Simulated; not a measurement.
# EuRbO2, a composed functional: a self-consistent calculation at fixed positions

Program: an electronic-structure code (development build), plane waves with its own PAW datasets. The cell is strained, with displaced atoms. It was generated, and needn't be a real material.

## Input

Lengths are in Å, energies in eV and positions fractional. Keys for the starting density, mixing and convergence are left out.

```yaml
crystal:
  lattice:
    - [3.483001, 0.084666, 0.038697]
    - [-1.668177, 3.117784, -0.026037]
    - [-1.646533, 0.996964, 6.399418]
  atoms:
    - { symbol: Eu, position: [0.467322, 0.515173, 0.488989], spin: 7.0 }
    - { symbol: Rb, position: [0.034096, 0.045196, 0.009378], spin: 0.0 }
    - { symbol: O, position: [0.162323, 0.743058, 0.623275], spin: 0.0 }
    - { symbol: O, position: [0.730446, 0.201972, 0.336913], spin: 0.0 }
kpoints:
  mp_grid: { grid: [6, 6, 3], shift: [0, 0, 0] }
magnetization:
  spin_polarized: true
scf:
  occupations: { method: fermi_dirac }
hamiltonian:
  pseudopotentials: { kind: paw }
  xc:
    exchange: pbe
    correlation: pbe
    exx: { coeff: 0.126, omega: 0.106 }
basis:
  ecutwfc: 420
```

## Result

- Free energy: -13173.9962 eV per cell, -3293.4991 eV per atom (its zero depends on the PAW datasets)
- Energy extrapolated to zero smearing: -13173.9962 eV per cell
- Valence electrons: 38
- k-points at the start of the run: 56
- Spin: collinear
- Total spin moment of the cell: about 6.0 μB

Electrons near each atom are the smooth valence density's integral over a sphere (radii in Å: Eu 1.40, Rb 1.40, O 0.95). The spheres may overlap, only waves up to 11 Å⁻¹ are summed, and the values aren't ionic charges. The spin moments are the program's own, from other spheres that don't overlap.

| Atom | Electrons | Spin moment, μB |
|---|---|---|
| Eu 1 | 15.13 | 5.75 |
| Rb 2 | 7.50 | 0.00 |
| O 3 | 5.76 | -0.06 |
| O 4 | 5.72 | -0.05 |

Long-wave Fourier components of the smooth valence density, as its integral over the cell times exp(-iG·r), in electrons:

| h k l | d, Å | Re | Im |
|---|---|---|---|
| 0 0 1 | 6.420 | -14.5 | -2.36 |
| 0 0 2 | 3.210 | 12.4 | 0.33 |
| 0 1 0 | 3.118 | -4.48 | -0.10 |
| 1 0 0 | 3.079 | -3.51 | -2.26 |
| 0 1 1 | 2.996 | 5.95 | -3.96 |
| 1 0 -1 | 2.945 | 5.38 | -1.08 |
| 1 -1 -1 | 2.943 | -2.21 | -1.53 |
| 1 -1 0 | 2.871 | 4.44 | 1.64 |
| 0 1 -1 | 2.647 | 17.7 | -1.89 |
| 1 0 1 | 2.634 | 16.3 | 3.78 |
| 1 -1 -2 | 2.515 | 15.5 | 1.49 |
| 0 1 2 | 2.436 | 1.55 | 1.46 |
| 1 0 -2 | 2.400 | 2.07 | -0.21 |
| 1 -1 1 | 2.386 | 1.89 | -0.88 |

This state isn't known to be the ground state.
